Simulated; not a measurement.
# Ag4Y4Be2B, a composed functional: a self-consistent calculation at fixed positions

Program: an electronic-structure code (development build), plane waves with its own PAW datasets. The cell is a stack of two films. It was generated, and needn't be a real material.

## Input

Lengths are in Å, energies in eV and positions fractional. Keys for the starting density, mixing and convergence are left out.

```yaml
crystal:
  lattice:
    - [3.599269, -0.035513, 0.002657]
    - [0.050222, -5.216769, -0.187657]
    - [0.010432, 0.520971, 13.312017]
  atoms:
    - { symbol: Ag, position: [0.903083, 0.161797, 0.100905] }
    - { symbol: Ag, position: [0.935583, 0.627462, 0.302626] }
    - { symbol: Ag, position: [0.931636, 0.142958, 0.521742] }
    - { symbol: Ag, position: [0.938919, 0.63146, 0.72394] }
    - { symbol: "Y", position: [0.438812, 0.653111, 0.093465] }
    - { symbol: "Y", position: [0.414047, 0.146149, 0.31131] }
    - { symbol: "Y", position: [0.450754, 0.640028, 0.502632] }
    - { symbol: "Y", position: [0.431269, 0.136776, 0.717626] }
    - { symbol: Be, position: [0.732016, 0.598677, 0.899281] }
    - { symbol: Be, position: [0.739253, 0.097978, 0.904161] }
    - { symbol: B, position: [0.213217, 0.352839, 0.903648] }
kpoints:
  mp_grid: { grid: [5, 4, 2], shift: [0.0, 0.5, 0.5] }
magnetization:
  spin_polarized: false
scf:
  occupations: { method: fermi_dirac, width: 0.0222 }
  lower_state_search: "off"
hamiltonian:
  pseudopotentials: { kind: paw }
  xc: { exchange: r2scan, correlation: pbesol }
basis:
  ecutwfc: 500
```

## Result

- Free energy: -46259.1310 eV per cell, -4205.3755 eV per atom (its zero depends on the PAW datasets)
- Energy extrapolated to zero smearing: -46259.1260 eV per cell
- Valence electrons: 127
- k-points at the start of the run: 20
- Spin: not polarised

Electrons near each atom are the smooth valence density's integral over a sphere (radii in Å: Ag 1.40, Y 1.40, Be 1.31, B 1.15). The spheres may overlap, only waves up to 11 Å⁻¹ are summed, and the values aren't ionic charges.

| Atom | Electrons |
|---|---|
| Ag 1 | 18.05 |
| Ag 2 | 18.10 |
| Ag 3 | 18.11 |
| Ag 4 | 18.06 |
| Y 5 | 8.72 |
| Y 6 | 8.72 |
| Y 7 | 8.72 |
| Y 8 | 8.77 |
| Be 9 | 1.63 |
| Be 10 | 1.54 |
| B 11 | 2.44 |

Long-wave Fourier components of the smooth valence density, as its integral over the cell times exp(-iG·r), in electrons:

| h k l | d, Å | Re | Im |
|---|---|---|---|
| 0 0 1 | 13.285 | -14.8 | -8.95 |
| 0 0 2 | 6.642 | -8.57 | -16.7 |
| 0 1 0 | 5.205 | -4.69 | -4.51 |
| 0 1 -1 | 4.974 | 2.22 | -1.30 |
| 0 1 1 | 4.727 | -2.94 | -4.39 |
| 0 0 3 | 4.428 | 2.05 | -19.3 |
| 0 1 -2 | 4.255 | 26.0 | -9.02 |
| 0 1 2 | 3.955 | 5.99 | -27.9 |
| 1 0 0 | 3.599 | 28.5 | 14.8 |
| 0 1 -3 | 3.505 | -13.5 | 14.9 |
| 1 0 1 | 3.476 | -2.85 | -2.40 |
| 1 0 -1 | 3.471 | -7.81 | 1.38 |
| 0 0 4 | 3.321 | 17.9 | -23.7 |
| 0 1 3 | 3.254 | -11.9 | 14.7 |

This state isn't known to be the ground state.
